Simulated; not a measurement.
# Ge2Li2Al2, r2SCAN: a self-consistent calculation at fixed positions

Program: an electronic-structure code (development build), plane waves with its own PAW datasets. The cell is a slab in vacuum. It was generated, and needn't be a real material.

## Input

Lengths are in Å, energies in eV and positions fractional. Keys for the starting density, mixing and convergence are left out.

```yaml
crystal:
  lattice:
    - [4.130341, 0.0, 0.0]
    - [2.134172, -3.875394, 0.0]
    - [0.0, 0.0, 22.2253016]
  atoms:
    - { symbol: Ge, position: [0.669086, 0.676656, 0.41927742] }
    - { symbol: Ge, position: [0.962676, 0.025064, 0.57917663] }
    - { symbol: Li, position: [0.948046, 0.037784, 0.45859397] }
    - { symbol: Li, position: [0.267598, 0.360827, 0.617553] }
    - { symbol: Al, position: [0.310239, 0.373763, 0.382447] }
    - { symbol: Al, position: [0.606662, 0.713921, 0.53912125] }
kpoints:
  mp_grid: { grid: [5, 5, 1], shift: [0.5, 0.5, 0.0] }
magnetization:
  spin_polarized: false
scf:
  occupations: { method: fermi_dirac }
hamiltonian:
  pseudopotentials: { kind: paw }
  xc: r2scan
efield:
  axis: 3
  dipole_correction: true
basis:
  ecutwfc: 500
```

## Result

- Free energy: -10097.0655 eV per cell, -1682.8442 eV per atom (its zero depends on the PAW datasets)
- Energy extrapolated to zero smearing: -10097.0530 eV per cell
- Valence electrons: 40
- k-points at the start of the run: 13
- Spin: not polarised

Electrons near each atom are the smooth valence density's integral over a sphere (radii in Å: Ge 1.40, Li 1.40, Al 1.40). The spheres may overlap, only waves up to 11 Å⁻¹ are summed, and the values aren't ionic charges.

| Atom | Electrons |
|---|---|
| Ge 1 | 13.09 |
| Ge 2 | 13.06 |
| Li 3 | 2.81 |
| Li 4 | 2.61 |
| Al 5 | 1.87 |
| Al 6 | 1.97 |

Long-wave Fourier components of the smooth valence density, as the integral over the cell of the density times exp(-iG·r), in electrons:

| h k l | d, Å | Re | Im |
|---|---|---|---|
| 0 0 1 | 22.225 | -34.4 | -0.14 |
| 0 0 2 | 11.113 | 19.9 | 0.08 |
| 0 0 3 | 7.408 | -2.33 | 0.02 |
| 0 0 4 | 5.556 | -12.5 | 0.20 |
| 0 0 5 | 4.445 | 21.0 | -0.82 |
| 0 1 0 | 3.875 | 5.93 | 6.48 |
| 0 1 1 | 3.818 | 0.23 | 0.70 |
| 0 1 -1 | 3.818 | -11.5 | -12.5 |
| 0 0 6 | 3.704 | -22.3 | 1.50 |
| 1 1 0 | 3.672 | 4.66 | -6.54 |
| 0 1 2 | 3.659 | -5.29 | -7.08 |
| 0 1 -2 | 3.659 | 14.5 | 15.6 |
| 1 1 1 | 3.623 | -9.37 | 12.8 |
| 1 1 -1 | 3.623 | 0.45 | -0.80 |

This state isn't known to be the ground state.
